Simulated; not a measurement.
# Fe2Sn2Ti2, PBE: a self-consistent calculation at fixed positions

Program: an electronic-structure code (development build), plane waves with its own PAW datasets. The cell is strained, with displaced atoms. It was generated, and needn't be a real material.

## Input

Lengths are in Å, energies in eV and positions fractional. Keys for the starting density, mixing and convergence are left out.

```yaml
crystal:
  lattice:
    - [-3.06623, 6.372744, 3.194614]
    - [3.123249, 0.034018, 3.183597]
    - [3.112312, 3.186935, 0.044955]
  atoms:
    - { symbol: Fe, position: [0.986074, 0.993926, 0.011801] }
    - { symbol: Fe, position: [0.486487, 0.543182, 0.964376] }
    - { symbol: Sn, position: [0.280139, 0.728048, 0.513436] }
    - { symbol: Sn, position: [0.765443, 0.244427, 0.510593] }
    - { symbol: Ti, position: [0.129442, 0.432564, 0.21705] }
    - { symbol: Ti, position: [0.622016, 0.913297, 0.298477] }
kpoints:
  mp_grid: { grid: [3, 5, 5], shift: [0.5, 0.0, 0.5] }
magnetization:
  spin_polarized: false
scf:
  occupations: { method: fermi_dirac }
  lower_state_search: "off"
hamiltonian:
  pseudopotentials: { kind: paw }
  xc: pbe
basis:
  ecutwfc: 420
```

## Result

- Free energy: -26004.9465 eV per cell, -4334.1578 eV per atom (its zero depends on the PAW datasets)
- Energy extrapolated to zero smearing: -26004.8172 eV per cell
- Valence electrons: 84
- k-points at the start of the run: 38
- Spin: not polarised

Electrons near each atom are the smooth valence density's integral over a sphere (radii in Å: Fe 1.40, Sn 1.40, Ti 1.40). The spheres may overlap, only waves up to 11 Å⁻¹ are summed, and the values aren't ionic charges.

| Atom | Electrons |
|---|---|
| Fe 1 | 15.37 |
| Fe 2 | 15.50 |
| Sn 3 | 12.45 |
| Sn 4 | 12.39 |
| Ti 5 | 10.97 |
| Ti 6 | 11.08 |

Long-wave Fourier components of the smooth valence density, as its integral over the cell times exp(-iG·r), in electrons:

| h k l | d, Å | Re | Im |
|---|---|---|---|
| 1 0 0 | 7.263 | -1.52 | -0.15 |
| 1 0 1 | 3.808 | 4.34 | -6.98 |
| 0 1 0 | 3.805 | -1.03 | 4.84 |
| 0 1 1 | 3.781 | -2.20 | -1.28 |
| 1 1 1 | 3.676 | 12.2 | 19.1 |
| 2 0 0 | 3.632 | 6.66 | -6.87 |
| 1 -1 0 | 3.624 | 1.18 | 25.1 |
| 0 0 1 | 3.607 | 5.25 | -12.6 |
| 2 0 1 | 3.178 | 23.6 | 0.64 |
| 1 1 0 | 3.163 | 25.8 | 2.94 |
| 1 -1 -1 | 3.103 | 25.8 | -4.60 |
| 2 1 1 | 2.937 | -0.12 | 1.89 |
| 2 -1 0 | 2.874 | 2.87 | -4.02 |
| 1 0 -1 | 2.856 | 3.38 | 0.66 |

This state isn't known to be the ground state.
